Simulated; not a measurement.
# Ge2O8Cd2Li4, a composed functional: a self-consistent calculation at fixed positions

Program: an electronic-structure code (development build), plane waves with its own PAW datasets. The cell is a known structure type with other elements put in, at an estimated volume, with no exact symmetry. It was generated, and needn't be a real material.

## Input

Lengths are in Å, energies in eV and positions fractional. Keys for the starting density, mixing and convergence are left out.

```yaml
crystal:
  lattice:
    - [6.62839117, -0.04601496, 0.08729882]
    - [-0.03790637, 5.33359179, -0.0098902]
    - [0.06744675, -0.00927547, 5.03240406]
  atoms:
    - { symbol: Ge, position: [0.506437, 0.211802, 0.003386] }
    - { symbol: Ge, position: [0.017527, 0.803359, 0.528575] }
    - { symbol: O, position: [0.49603, 0.22295, 0.361726] }
    - { symbol: O, position: [0.01014, 0.79813, 0.8781] }
    - { symbol: O, position: [0.319677, 0.334612, 0.897589] }
    - { symbol: O, position: [0.222248, 0.677955, 0.392924] }
    - { symbol: O, position: [0.705177, 0.303672, 0.892001] }
    - { symbol: O, position: [0.792023, 0.669147, 0.36358] }
    - { symbol: Cd, position: [0.029677, 0.165613, 0.015273] }
    - { symbol: Cd, position: [0.521426, 0.835908, 0.510424] }
    - { symbol: Li, position: [0.259271, 0.366495, 0.519102] }
    - { symbol: Li, position: [0.217172, 0.671024, 0.03315] }
    - { symbol: Li, position: [0.714649, 0.325251, 0.485063] }
    - { symbol: Li, position: [0.77541, 0.681443, 0.052379] }
    - { symbol: O, position: [0.983365, 0.175096, 0.438475] }
    - { symbol: O, position: [0.507509, 0.837926, 0.902932] }
kpoints:
  mp_grid: { grid: [3, 4, 4], shift: [0.0, 0.0, 0.0] }
magnetization:
  spin_polarized: false
scf:
  occupations: { method: cold, width: 0.0409 }
  lower_state_search: "off"
hamiltonian:
  pseudopotentials: { kind: paw }
  xc: { exchange: { slater: 0.8, b88: 0.2 }, correlation: pbesol }
basis:
  ecutwfc: 420
```

## Result

- Free energy: -29880.6779 eV per cell, -1867.5424 eV per atom (its zero depends on the PAW datasets)
- Energy extrapolated to zero smearing: -29880.6779 eV per cell
- Valence electrons: 128
- k-points at the start of the run: 26
- Spin: not polarised

Electrons near each atom are the smooth valence density's integral over a sphere (radii in Å: Ge 1.40, O 0.95, Cd 1.40, Li 1.40). The spheres may overlap, only waves up to 11 Å⁻¹ are summed, and the values aren't ionic charges.

| Atom | Electrons |
|---|---|
| Ge 1 | 16.57 |
| Ge 2 | 14.62 |
| O 3 | 5.72 |
| O 4 | 5.75 |
| O 5 | 5.96 |
| O 6 | 5.82 |
| O 7 | 5.95 |
| O 8 | 5.70 |
| Cd 9 | 18.89 |
| Cd 10 | 19.04 |
| Li 11 | 3.96 |
| Li 12 | 4.23 |
| Li 13 | 4.31 |
| Li 14 | 4.70 |
| O 15 | 5.55 |
| O 16 | 5.61 |

Long-wave Fourier components of the smooth valence density, as the integral over the cell of the density times exp(-iG·r), in electrons:

| h k l | d, Å | Re | Im |
|---|---|---|---|
| 1 0 0 | 6.626 | -1.70 | -1.19 |
| 0 1 0 | 5.333 | 17.7 | -0.66 |
| 0 0 1 | 5.031 | 0.61 | -0.02 |
| 1 -1 0 | 4.183 | 2.78 | -0.92 |
| 1 1 0 | 4.127 | 0.31 | 2.35 |
| 1 0 1 | 4.059 | 5.28 | -4.74 |
| 1 0 -1 | 3.957 | 3.23 | -1.26 |
| 0 1 -1 | 3.666 | 2.66 | -40.3 |
| 0 1 1 | 3.653 | -2.55 | -35.4 |
| 2 0 0 | 3.313 | 42.3 | -10.7 |
| 1 -1 1 | 3.248 | 9.28 | -5.01 |
| 1 1 1 | 3.212 | 3.20 | 2.27 |
| 1 -1 -1 | 3.186 | 9.50 | -3.81 |
| 1 1 -1 | 3.169 | 7.31 | -0.94 |

This state isn't known to be the ground state.
